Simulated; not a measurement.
# F12Bi2Ag, PBE: a self-consistent calculation at fixed positions

Program: an electronic-structure code (development build), plane waves with its own PAW datasets. The cell is a slab in vacuum. It was generated, and needn't be a real material.

## Input

Lengths are in Å, energies in eV and positions fractional. Keys for the starting density, mixing and convergence are left out.

```yaml
crystal:
  lattice:
    - [9.070538, 0.0, 0.0]
    - [0.111396, 5.243854, 0.0]
    - [0.0, 0.0, 12.70987]
  atoms:
    - { symbol: F, position: [0.278281, 0.475837, 0.148136] }
    - { symbol: F, position: [0.908587, 0.075268, 0.338104] }
    - { symbol: F, position: [0.431759, 0.525336, 0.353522] }
    - { symbol: F, position: [0.754558, 0.069333, 0.132024] }
    - { symbol: F, position: [0.263249, 0.09417, 0.342505] }
    - { symbol: F, position: [0.920222, 0.472367, 0.148334] }
    - { symbol: F, position: [0.397486, 0.90082, 0.139272] }
    - { symbol: F, position: [0.772751, 0.637995, 0.351183] }
    - { symbol: Bi, position: [0.263135, 0.756273, 0.062363] }
    - { symbol: Bi, position: [0.754743, 0.328891, 0.039475] }
    - { symbol: F, position: [0.559187, 0.056767, 0.344437] }
    - { symbol: F, position: [0.626654, 0.506286, 0.13723] }
    - { symbol: F, position: [0.108577, 0.937067, 0.144936] }
    - { symbol: F, position: [0.061943, 0.578498, 0.325576] }
    - { symbol: Ag, position: [0.578566, 0.811625, 0.244822] }
kpoints:
  mp_grid: { grid: [2, 4, 1], shift: [0.5, 0.0, 0.0] }
magnetization:
  spin_polarized: false
scf:
  occupations: { method: fermi_dirac }
  lower_state_search: "off"
hamiltonian:
  pseudopotentials: { kind: paw }
  xc: pbe
basis:
  ecutwfc: 420
```

## Result

- Free energy: -42059.8925 eV per cell, -2803.9928 eV per atom (its zero depends on the PAW datasets)
- Energy extrapolated to zero smearing: -42059.5090 eV per cell
- Valence electrons: 133
- k-points at the start of the run: 4
- Spin: not polarised

Electrons near each atom are the smooth valence density's integral over a sphere (radii in Å: F 0.96, Bi 1.40, Ag 1.40). The spheres may overlap, only waves up to 11 Å⁻¹ are summed, and the values aren't ionic charges.

| Atom | Electrons |
|---|---|
| F 1 | 6.78 |
| F 2 | 6.31 |
| F 3 | 6.40 |
| F 4 | 6.81 |
| F 5 | 6.32 |
| F 6 | 6.57 |
| F 7 | 6.92 |
| F 8 | 6.39 |
| Bi 9 | 13.85 |
| Bi 10 | 13.32 |
| F 11 | 6.61 |
| F 12 | 6.77 |
| F 13 | 6.68 |
| F 14 | 6.29 |
| Ag 15 | 18.12 |

Long-wave Fourier components of the smooth valence density, as the integral over the cell of the density times exp(-iG·r), in electrons:

| h k l | d, Å | Re | Im |
|---|---|---|---|
| 0 0 1 | 12.710 | 30.1 | -94.6 |
| 1 0 0 | 9.069 | -16.3 | 8.86 |
| 1 0 1 | 7.382 | 6.05 | 15.0 |
| 1 0 -1 | 7.382 | -6.48 | -14.0 |
| 0 0 2 | 6.355 | -21.3 | -18.5 |
| 0 1 0 | 5.244 | -0.27 | 18.2 |
| 1 0 2 | 5.204 | 7.67 | -3.73 |
| 1 0 -2 | 5.204 | 13.6 | -4.23 |
| 0 1 1 | 4.848 | 12.0 | -1.40 |
| 0 1 -1 | 4.848 | -23.5 | 5.78 |
| 1 1 0 | 4.582 | 9.04 | -17.9 |
| 2 0 0 | 4.534 | -15.2 | -4.31 |
| 1 -1 0 | 4.498 | -20.6 | 8.74 |
| 1 1 1 | 4.310 | 13.0 | -4.94 |

This state isn't known to be the ground state.
